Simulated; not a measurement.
# HClNa3, PBE: a self-consistent calculation at fixed positions

Program: an electronic-structure code (development build), plane waves with its own PAW datasets. The cell is a known structure type with other elements put in, then strained and with its atoms displaced. It was generated, and needn't be a real material.

## Input

Lengths are in Å, energies in eV and positions fractional. Keys for the starting density, mixing and convergence are left out.

```yaml
crystal:
  lattice:
    - [4.547054, -0.063442, -0.080709]
    - [-0.063442, 4.512501, -0.02673]
    - [-0.080709, -0.02673, 4.451012]
  atoms:
    - { symbol: H, position: [0.998052, 0.998309, 0.055179] }
    - { symbol: Cl, position: [0.445822, 0.450848, 0.515435] }
    - { symbol: Na, position: [0.491339, 0.0241, 0.971485] }
    - { symbol: Na, position: [0.0139, 0.46239, 0.993601] }
    - { symbol: Na, position: [0.024105, 0.99232, 0.467812] }
kpoints:
  mp_grid: { grid: [4, 4, 4], shift: [0.0, 0.5, 0.5] }
magnetization:
  spin_polarized: false
scf:
  occupations: { method: fermi_dirac }
  lower_state_search: "off"
hamiltonian:
  pseudopotentials: { kind: paw }
  xc: pbe
basis:
  ecutwfc: 420
```

## Result

- Free energy: -5556.6864 eV per cell, -1111.3373 eV per atom (its zero depends on the PAW datasets)
- Energy extrapolated to zero smearing: -5556.6578 eV per cell
- Valence electrons: 35
- k-points at the start of the run: 32
- Spin: not polarised

Electrons near each atom are the smooth valence density's integral over a sphere (radii in Å: H 0.66, Cl 1.28, Na 1.40). The spheres may overlap, only waves up to 11 Å⁻¹ are summed, and the values aren't ionic charges.

| Atom | Electrons |
|---|---|
| H 1 | 0.67 |
| Cl 2 | 6.19 |
| Na 3 | 8.32 |
| Na 4 | 8.33 |
| Na 5 | 8.41 |

Long-wave Fourier components of the smooth valence density, as its integral over the cell times exp(-iG·r), in electrons:

| h k l | d, Å | Re | Im |
|---|---|---|---|
| 1 0 0 | 4.543 | 3.53 | -3.96 |
| 0 1 0 | 4.511 | 3.71 | -4.13 |
| 0 0 1 | 4.449 | 3.35 | 0.30 |
| 1 -1 0 | 3.248 | -1.68 | -0.45 |
| 1 0 -1 | 3.238 | -2.07 | 4.31 |
| 0 1 -1 | 3.188 | -2.63 | -0.67 |
| 1 1 0 | 3.157 | -2.86 | 1.26 |
| 0 1 1 | 3.147 | -1.82 | -2.83 |
| 1 0 1 | 3.123 | -2.14 | -1.60 |
| 1 -1 -1 | 2.644 | -20.1 | 4.41 |
| 1 1 -1 | 2.617 | -19.5 | 1.26 |
| 1 -1 1 | 2.602 | -20.1 | -0.67 |
| 1 1 1 | 2.534 | -19.9 | -3.88 |
| 2 0 0 | 2.272 | 19.2 | -0.83 |

This state isn't known to be the ground state.
